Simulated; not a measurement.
# Br8Be4Li4F8Rb4, r2SCAN: a self-consistent calculation at fixed positions

Program: an electronic-structure code (development build), plane waves with its own PAW datasets. The cell is a stack of two films. It was generated, and needn't be a real material.

## Input

Lengths are in Å, energies in eV and positions fractional. Keys for the starting density, mixing and convergence are left out.

```yaml
crystal:
  lattice:
    - [7.957094, -0.009414, -0.376577]
    - [0.14329, -6.686112, -0.159468]
    - [-0.576589, 0.28753, 12.475584]
  atoms:
    - { symbol: Br, position: [0.484119, 0.159189, 0.126066] }
    - { symbol: Br, position: [0.994104, 0.548083, 0.392282] }
    - { symbol: Br, position: [0.254304, 0.689768, 0.12472] }
    - { symbol: Br, position: [0.7365, 0.043137, 0.421846] }
    - { symbol: Br, position: [0.742878, 0.667653, 0.108411] }
    - { symbol: Br, position: [0.209347, 0.03514, 0.35738] }
    - { symbol: Br, position: [0.018153, 0.130085, 0.149635] }
    - { symbol: Br, position: [0.503621, 0.544833, 0.425427] }
    - { symbol: Be, position: [0.501093, 0.831087, 0.076583] }
    - { symbol: Be, position: [0.988577, 0.193975, 0.339202] }
    - { symbol: Be, position: [0.24614, 0.023439, 0.191993] }
    - { symbol: Be, position: [0.708443, 0.370402, 0.471937] }
    - { symbol: Li, position: [0.347866, 0.014769, 0.686932] }
    - { symbol: Li, position: [0.603562, 0.277114, 0.935118] }
    - { symbol: Li, position: [0.056771, 0.863308, 0.746924] }
    - { symbol: Li, position: [0.869882, 0.048851, 0.935284] }
    - { symbol: F, position: [0.427853, 0.152582, 0.780478] }
    - { symbol: F, position: [0.944142, 0.739445, 0.641681] }
    - { symbol: Rb, position: [0.626323, 0.667022, 0.800089] }
    - { symbol: Rb, position: [0.254891, 0.449592, 0.586767] }
    - { symbol: Rb, position: [0.755196, 0.151859, 0.639942] }
    - { symbol: Rb, position: [0.113058, 0.431666, 0.860984] }
    - { symbol: F, position: [0.423843, 0.027773, 0.563053] }
    - { symbol: F, position: [0.971381, 0.849165, 0.882116] }
    - { symbol: F, position: [0.27624, 0.728602, 0.759221] }
    - { symbol: F, position: [0.594756, 0.557329, 0.58514] }
    - { symbol: F, position: [0.092173, 0.138234, 0.702007] }
    - { symbol: F, position: [0.789636, 0.324053, 0.875127] }
kpoints:
  mp_grid: { grid: [3, 3, 2], shift: [0.5, 0.5, 0.0] }
magnetization:
  spin_polarized: false
scf:
  occupations: { method: gaussian, width: 0.1647 }
  lower_state_search: "off"
hamiltonian:
  pseudopotentials: { kind: paw }
  xc: r2scan
basis:
  ecutwfc: 500
```

## Result

- Free energy: -43151.8814 eV per cell, -1541.1386 eV per atom (its zero depends on the PAW datasets)
- Energy extrapolated to zero smearing: -43151.8699 eV per cell
- Valence electrons: 168
- k-points at the start of the run: 10
- Spin: not polarised

Electrons near each atom are the smooth valence density's integral over a sphere (radii in Å: Br 1.40, Be 1.31, Li 1.40, F 0.96, Rb 1.40). The spheres may overlap, only waves up to 11 Å⁻¹ are summed, and the values aren't ionic charges.

| Atom | Electrons |
|---|---|
| Br 1 | 6.11 |
| Br 2 | 6.04 |
| Br 3 | 6.09 |
| Br 4 | 6.10 |
| Br 5 | 6.07 |
| Br 6 | 6.26 |
| Br 7 | 6.27 |
| Br 8 | 6.30 |
| Be 9 | 1.63 |
| Be 10 | 1.72 |
| Be 11 | 2.27 |
| Be 12 | 1.75 |
| Li 13 | 5.14 |
| Li 14 | 3.03 |
| Li 15 | 4.21 |
| Li 16 | 3.48 |
| F 17 | 6.73 |
| F 18 | 6.71 |
| Rb 19 | 7.46 |
| Rb 20 | 7.49 |
| Rb 21 | 7.52 |
| Rb 22 | 7.46 |
| F 23 | 6.72 |
| F 24 | 6.74 |
| F 25 | 6.71 |
| F 26 | 6.73 |
| F 27 | 6.72 |
| F 28 | 6.74 |

Long-wave Fourier components of the smooth valence density, as its integral over the cell times exp(-iG·r), in electrons:

| h k l | d, Å | Re | Im |
|---|---|---|---|
| 0 0 1 | 12.425 | -11.2 | 36.1 |
| 1 0 0 | 7.930 | 3.01 | -2.70 |
| 1 0 -1 | 6.983 | 10.0 | 2.17 |
| 0 1 0 | 6.681 | 4.95 | -2.10 |
| 1 0 1 | 6.421 | 9.76 | 5.49 |
| 0 0 2 | 6.212 | -11.4 | -7.19 |
| 0 1 -1 | 6.000 | 2.51 | 3.80 |
| 0 1 1 | 5.775 | 0.73 | 0.13 |
| 1 1 0 | 5.159 | 6.07 | -0.73 |
| 1 0 -2 | 5.125 | -1.45 | 3.12 |
| 1 -1 0 | 5.061 | 2.34 | -9.20 |
| 1 1 -1 | 4.934 | 8.56 | -3.15 |
| 1 -1 -1 | 4.727 | -7.07 | -0.93 |
| 1 0 2 | 4.685 | -16.9 | 27.0 |

This state isn't known to be the ground state.
